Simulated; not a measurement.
# BiS4, HSE06: a self-consistent calculation at fixed positions

Program: an electronic-structure code (development build), plane waves with its own PAW datasets. The system is an isolated atom, molecule or cluster in a periodic box.

## Input

Lengths are in Å, energies in eV and positions fractional. Keys for the starting density, mixing and convergence are left out.

```yaml
crystal:
  lattice:
    - [10.959789, 0.0, 0.0]
    - [0.0, 10.959789, 0.0]
    - [0.0, 0.0, 10.959789]
  atoms:
    - { symbol: Bi, position: [0.5, 0.5, 0.5] }
    - { symbol: S, position: [0.623439863, 0.623439863, 0.623439863] }
    - { symbol: S, position: [0.623439863, 0.376560137, 0.376560137] }
    - { symbol: S, position: [0.376560137, 0.623439863, 0.376560137] }
    - { symbol: S, position: [0.376560137, 0.376560137, 0.623439863] }
kpoints:
  mp_grid: { grid: [1, 1, 1], shift: [0, 0, 0] }
magnetization:
  spin_polarized: true
scf:
  occupations: { method: fermi_dirac }
hamiltonian:
  pseudopotentials: { kind: paw }
  xc: hse06
basis:
  ecutwfc: 420
```

## Result

- Free energy: -16004.2096 eV per cell, -3200.8419 eV per atom (its zero depends on the PAW datasets)
- Energy extrapolated to zero smearing: -16004.2062 eV per cell
- Valence electrons: 39
- k-points at the start of the run: 1
- Spin: collinear
- Total spin moment of the cell: about 1.0 μB

Electrons near each atom are the smooth valence density's integral over a sphere (radii in Å: Bi 1.40, S 1.32). The spheres may overlap, only waves up to 11 Å⁻¹ are summed, and the values aren't ionic charges. The spin moments are the program's own, from other spheres that don't overlap.

| Atom | Electrons | Spin moment, μB |
|---|---|---|
| Bi 1 | 13.16 | -0.01 |
| S 2 | 5.09 | 0.50 |
| S 3 | 5.14 | 0.13 |
| S 4 | 5.09 | 0.50 |
| S 5 | 5.09 | -0.52 |

Long-wave Fourier components of the smooth valence density, as its integral over the cell times exp(-iG·r), in electrons:

| h k l | d, Å | Re | Im |
|---|---|---|---|
| 0 0 1 | 10.960 | -30.1 | -0.13 |
| 0 1 0 | 10.960 | -30.1 | -0.12 |
| 1 0 0 | 10.960 | -30.1 | 0.13 |
| 0 1 1 | 7.750 | 24.0 | 0.14 |
| 0 1 -1 | 7.750 | 24.0 | -0.01 |
| 1 0 1 | 7.750 | 23.9 | 0.00 |
| 1 0 -1 | 7.750 | 24.0 | -0.15 |
| 1 1 0 | 7.750 | 24.0 | -0.01 |
| 1 -1 0 | 7.750 | 24.0 | -0.14 |
| 1 1 1 | 6.328 | -19.6 | -6.75 |
| 1 1 -1 | 6.328 | -19.7 | 6.76 |
| 1 -1 1 | 6.328 | -19.6 | 6.75 |
| 1 -1 -1 | 6.328 | -19.7 | -6.75 |
| 0 0 2 | 5.480 | 12.3 | 0.21 |

This state isn't known to be the ground state.
